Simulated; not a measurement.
# CsZn3As3, r2SCAN: a self-consistent calculation at fixed positions

Program: an electronic-structure code (development build), plane waves with its own PAW datasets. The cell is a crystal's, with a point defect. It was generated, and needn't be a real material.

## Input

Lengths are in Å, energies in eV and positions fractional. Keys for the starting density, mixing and convergence are left out.

```yaml
crystal:
  lattice:
    - [4.30955, -0.033066, 0.008872]
    - [-0.033066, 4.327602, 0.010642]
    - [0.022442, 0.026921, 10.8761]
  atoms:
    - { symbol: Cs, position: [0.003929, 0.980703, 0.504568] }
    - { symbol: Zn, position: [0.997538, 0.480319, 0.173403] }
    - { symbol: Zn, position: [0.485133, 0.999124, 0.146994] }
    - { symbol: Zn, position: [0.528088, 0.009322, 0.834742] }
    - { symbol: As, position: [0.501963, 0.513873, 0.283955] }
    - { symbol: As, position: [0.485801, 0.515922, 0.725251] }
    - { symbol: As, position: [0.028045, 0.995934, 0.981229] }
kpoints:
  mp_grid: { grid: [4, 4, 2], shift: [0.5, 0.5, 0.5] }
magnetization:
  spin_polarized: false
scf:
  occupations: { method: fermi_dirac }
  lower_state_search: "off"
hamiltonian:
  pseudopotentials: { kind: paw }
  xc: r2scan
basis:
  ecutwfc: 500
```

## Result

- Free energy: -30257.4904 eV per cell, -4322.4986 eV per atom (its zero depends on the PAW datasets)
- Energy extrapolated to zero smearing: -30257.4323 eV per cell
- Valence electrons: 90
- k-points at the start of the run: 16
- Spin: not polarised

Electrons near each atom are the smooth valence density's integral over a sphere (radii in Å: Cs 1.40, Zn 1.40, As 1.40). The spheres may overlap, only waves up to 11 Å⁻¹ are summed, and the values aren't ionic charges.

| Atom | Electrons |
|---|---|
| Cs 1 | 6.68 |
| Zn 2 | 11.14 |
| Zn 3 | 11.05 |
| Zn 4 | 11.19 |
| As 5 | 14.10 |
| As 6 | 13.88 |
| As 7 | 13.83 |

Long-wave Fourier components of the smooth valence density, as its integral over the cell times exp(-iG·r), in electrons:

| h k l | d, Å | Re | Im |
|---|---|---|---|
| 0 0 1 | 10.876 | 19.2 | -7.39 |
| 0 0 2 | 5.438 | -19.6 | -5.39 |
| 0 1 0 | 4.327 | 2.66 | 1.47 |
| 1 0 0 | 4.309 | -17.1 | -2.23 |
| 0 1 1 | 4.027 | 16.9 | 9.01 |
| 0 1 -1 | 4.014 | 18.3 | -11.9 |
| 1 0 1 | 4.012 | 4.50 | -8.98 |
| 1 0 -1 | 4.000 | 5.72 | 6.15 |
| 0 0 3 | 3.625 | -8.67 | 1.36 |
| 0 1 2 | 3.394 | 32.1 | 7.29 |
| 1 0 2 | 3.384 | 33.7 | -7.15 |
| 0 1 -2 | 3.378 | 33.0 | -7.88 |
| 1 0 -2 | 3.370 | 37.6 | 3.61 |
| 1 -1 0 | 3.077 | 7.97 | 1.36 |

This state isn't known to be the ground state.
